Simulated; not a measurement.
# Os2Ti2O6, r2SCAN: a self-consistent calculation at fixed positions

Program: an electronic-structure code (development build), plane waves with its own PAW datasets. The cell is a known structure type with other elements put in, at an estimated volume. It was generated, and needn't be a real material.

## Input

Lengths are in Å, energies in eV and positions fractional. Keys for the starting density, mixing and convergence are left out.

```yaml
crystal:
  lattice:
    - [5.11603689, 0.0, 0.0]
    - [-2.55801894, 4.43062498, 0.0]
    - [-2.55801894, 1.47687466, 4.24301282]
  atoms:
    - { symbol: Os, position: [0.0, 0.0, 0.0] }
    - { symbol: Os, position: [0.5, 0.5, 0.5] }
    - { symbol: Ti, position: [0.22067, 0.77933, 0.66201] }
    - { symbol: Ti, position: [0.72067, 0.27933, 0.16201] }
    - { symbol: O, position: [0.40026, 0.06504, 0.85768] }
    - { symbol: O, position: [0.93496, 0.47754, 0.85768] }
    - { symbol: O, position: [0.52246, 0.59974, 0.85768] }
    - { symbol: O, position: [0.43496, 0.09974, 0.35768] }
    - { symbol: O, position: [0.02246, 0.56504, 0.35768] }
    - { symbol: O, position: [0.90026, 0.97754, 0.35768] }
kpoints:
  mp_grid: { grid: [4, 4, 4], shift: [0.0, 0.0, 0.5] }
magnetization:
  spin_polarized: false
scf:
  occupations: { method: fermi_dirac, width: 0.0136 }
  lower_state_search: "off"
hamiltonian:
  pseudopotentials: { kind: paw }
  xc: r2scan
basis:
  ecutwfc: 500
```

## Result

- Free energy: -31212.3389 eV per cell, -3121.2339 eV per atom (its zero depends on the PAW datasets)
- Energy extrapolated to zero smearing: -31212.3389 eV per cell
- Valence electrons: 92
- k-points at the start of the run: 10
- Spin: not polarised

Electrons near each atom are the smooth valence density's integral over a sphere (radii in Å: Os 1.40, Ti 1.40, O 0.95). The spheres may overlap, only waves up to 11 Å⁻¹ are summed, and the values aren't ionic charges.

| Atom | Electrons |
|---|---|
| Os 1 | 14.86 |
| Os 2 | 14.86 |
| Ti 3 | 13.26 |
| Ti 4 | 13.26 |
| O 5 | 5.89 |
| O 6 | 5.89 |
| O 7 | 5.89 |
| O 8 | 5.89 |
| O 9 | 5.89 |
| O 10 | 5.89 |

Long-wave Fourier components of the smooth valence density, as its integral over the cell times exp(-iG·r), in electrons:

| h k l | d, Å | Re | Im |
|---|---|---|---|
| 0 1 1 | 3.636 | 0.20 | -12.4 |
| 1 0 -1 | 3.636 | 0.20 | 12.4 |
| 1 -1 0 | 3.636 | 0.20 | -12.4 |
| 1 0 1 | 2.585 | 20.7 | 2.73 |
| 1 -1 -2 | 2.585 | 20.7 | -2.73 |
| 0 1 -1 | 2.585 | 20.7 | -2.73 |
| 2 -1 -1 | 2.558 | 19.0 | 0.00 |
| 1 1 0 | 2.558 | 19.0 | 0.00 |
| 1 -2 -1 | 2.558 | 19.0 | 0.00 |
| 2 -1 0 | 2.191 | -7.53 | 6.07 |
| 1 1 1 | 2.191 | 7.53 | -6.07 |
| 1 -2 -2 | 2.191 | -7.53 | -6.07 |
| 2 -1 -2 | 2.191 | 7.53 | 6.07 |
| 1 1 -1 | 2.191 | -7.53 | -6.07 |

This state isn't known to be the ground state.
